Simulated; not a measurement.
# PtCoF6, PBE: a self-consistent calculation at fixed positions

Program: an electronic-structure code (development build), plane waves with its own PAW datasets. The cell is strained, with displaced atoms. It was generated, and needn't be a real material.

## Input

Lengths are in Å, energies in eV and positions fractional. Keys for the starting density, mixing and convergence are left out.

```yaml
crystal:
  lattice:
    - [4.846023, 0.021998, -0.005117]
    - [-2.403961, 4.222158, -0.035871]
    - [-0.017411, -2.862955, 4.554166]
  atoms:
    - { symbol: Pt, position: [0.997594, 0.974895, 0.987798] }
    - { symbol: Co, position: [0.502161, 0.990305, 0.494971] }
    - { symbol: F, position: [0.236226, 0.883591, 0.761196] }
    - { symbol: F, position: [0.88461, 0.128106, 0.754344] }
    - { symbol: F, position: [0.64073, 0.529833, 0.752728] }
    - { symbol: F, position: [0.758692, 0.129659, 0.257648] }
    - { symbol: F, position: [0.110031, 0.880448, 0.238043] }
    - { symbol: F, position: [0.369595, 0.483549, 0.251225] }
kpoints:
  mp_grid: { grid: [5, 5, 4], shift: [0.5, 0.0, 0.5] }
magnetization:
  spin_polarized: false
scf:
  occupations: { method: cold, width: 0.187 }
  lower_state_search: "off"
hamiltonian:
  pseudopotentials: { kind: paw }
  xc: pbe
basis:
  ecutwfc: 420
```

## Result

- Free energy: -22491.2721 eV per cell, -2811.4090 eV per atom (its zero depends on the PAW datasets)
- Energy extrapolated to zero smearing: -22491.2476 eV per cell
- Valence electrons: 77
- k-points at the start of the run: 50
- Spin: not polarised

Electrons near each atom are the smooth valence density's integral over a sphere (radii in Å: Pt 1.40, Co 1.39, F 0.96). The spheres may overlap, only waves up to 11 Å⁻¹ are summed, and the values aren't ionic charges.

| Atom | Electrons |
|---|---|
| Pt 1 | 18.89 |
| Co 2 | 17.02 |
| F 3 | 6.90 |
| F 4 | 6.76 |
| F 5 | 6.89 |
| F 6 | 6.75 |
| F 7 | 6.86 |
| F 8 | 6.77 |

Long-wave Fourier components of the smooth valence density, as the integral over the cell of the density times exp(-iG·r), in electrons:

| h k l | d, Å | Re | Im |
|---|---|---|---|
| 0 0 1 | 4.528 | 0.16 | 0.56 |
| 0 1 -1 | 4.062 | 1.27 | 1.13 |
| 1 0 0 | 4.019 | 1.14 | 0.84 |
| 1 -1 0 | 3.995 | 1.36 | -1.05 |
| 1 0 -1 | 3.603 | 30.7 | -2.49 |
| 1 -1 1 | 3.577 | 30.3 | -2.20 |
| 0 1 0 | 3.563 | 30.4 | 2.59 |
| 0 1 -2 | 2.672 | 16.3 | -0.12 |
| 1 0 1 | 2.632 | 17.2 | 0.73 |
| 1 -1 -1 | 2.629 | 16.5 | -4.12 |
| 1 1 -1 | 2.448 | 5.31 | 1.29 |
| 1 -2 1 | 2.429 | 7.48 | -3.93 |
| 2 -1 0 | 2.423 | 6.20 | -2.95 |
| 1 0 -2 | 2.296 | -3.79 | -0.21 |

This state isn't known to be the ground state. Spin polarisation was switched off, and a magnetic state may lie much lower.
